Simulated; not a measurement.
# HfZn, PBE: a self-consistent calculation at fixed positions

Program: an electronic-structure code (development build), plane waves with its own PAW datasets. The cell is a known structure type with other elements put in, at an estimated volume. It was generated, and needn't be a real material.

## Input

Lengths are in Å, energies in eV and positions fractional. Keys for the starting density, mixing and convergence are left out.

```yaml
crystal:
  lattice:
    - [0.0, 2.401004, 2.401004]
    - [2.401004, 0.0, 2.401004]
    - [2.401004, 2.401004, 0.0]
  atoms:
    - { symbol: Hf, position: [0.0, 0.0, 0.0] }
    - { symbol: Zn, position: [0.5, 0.5, 0.5] }
kpoints:
  mp_grid: { grid: [6, 6, 6], shift: [0.0, 0.0, 0.0] }
magnetization:
  spin_polarized: false
scf:
  occupations: { method: fermi_dirac }
  lower_state_search: "off"
hamiltonian:
  pseudopotentials: { kind: paw }
  xc: pbe
basis:
  ecutwfc: 420
```

## Result

- Free energy: -19037.6497 eV per cell, -9518.8249 eV per atom (its zero depends on the PAW datasets)
- Energy extrapolated to zero smearing: -19037.6178 eV per cell
- Valence electrons: 38
- k-points at the start of the run: 16
- Spin: not polarised

Electrons near each atom are the smooth valence density's integral over a sphere (radii in Å: Hf 1.40, Zn 1.40). The spheres may overlap, only waves up to 11 Å⁻¹ are summed, and the values aren't ionic charges.

| Atom | Electrons |
|---|---|
| Hf 1 | 24.61 |
| Zn 2 | 12.45 |

Long-wave Fourier components of the smooth valence density, as its integral over the cell times exp(-iG·r), in electrons:

| h k l | d, Å | Re | Im |
|---|---|---|---|
| 0 0 1 | 2.772 | 8.46 | 0.00 |
| 0 1 0 | 2.772 | 8.46 | 0.00 |
| 1 0 0 | 2.772 | 8.46 | 0.00 |
| 1 1 1 | 2.772 | 8.46 | 0.00 |
| 0 1 1 | 2.401 | 21.9 | 0.00 |
| 1 0 1 | 2.401 | 21.9 | 0.00 |
| 1 1 0 | 2.401 | 21.9 | 0.00 |
| 0 1 -1 | 1.698 | 15.2 | 0.00 |
| 1 0 -1 | 1.698 | 15.2 | 0.00 |
| 1 1 2 | 1.698 | 15.2 | 0.00 |
| 1 2 1 | 1.698 | 15.2 | 0.00 |
| 1 -1 0 | 1.698 | 15.2 | 0.00 |
| 2 1 1 | 1.698 | 15.2 | 0.00 |
| 0 1 2 | 1.448 | 2.73 | 0.00 |

This state isn't known to be the ground state.
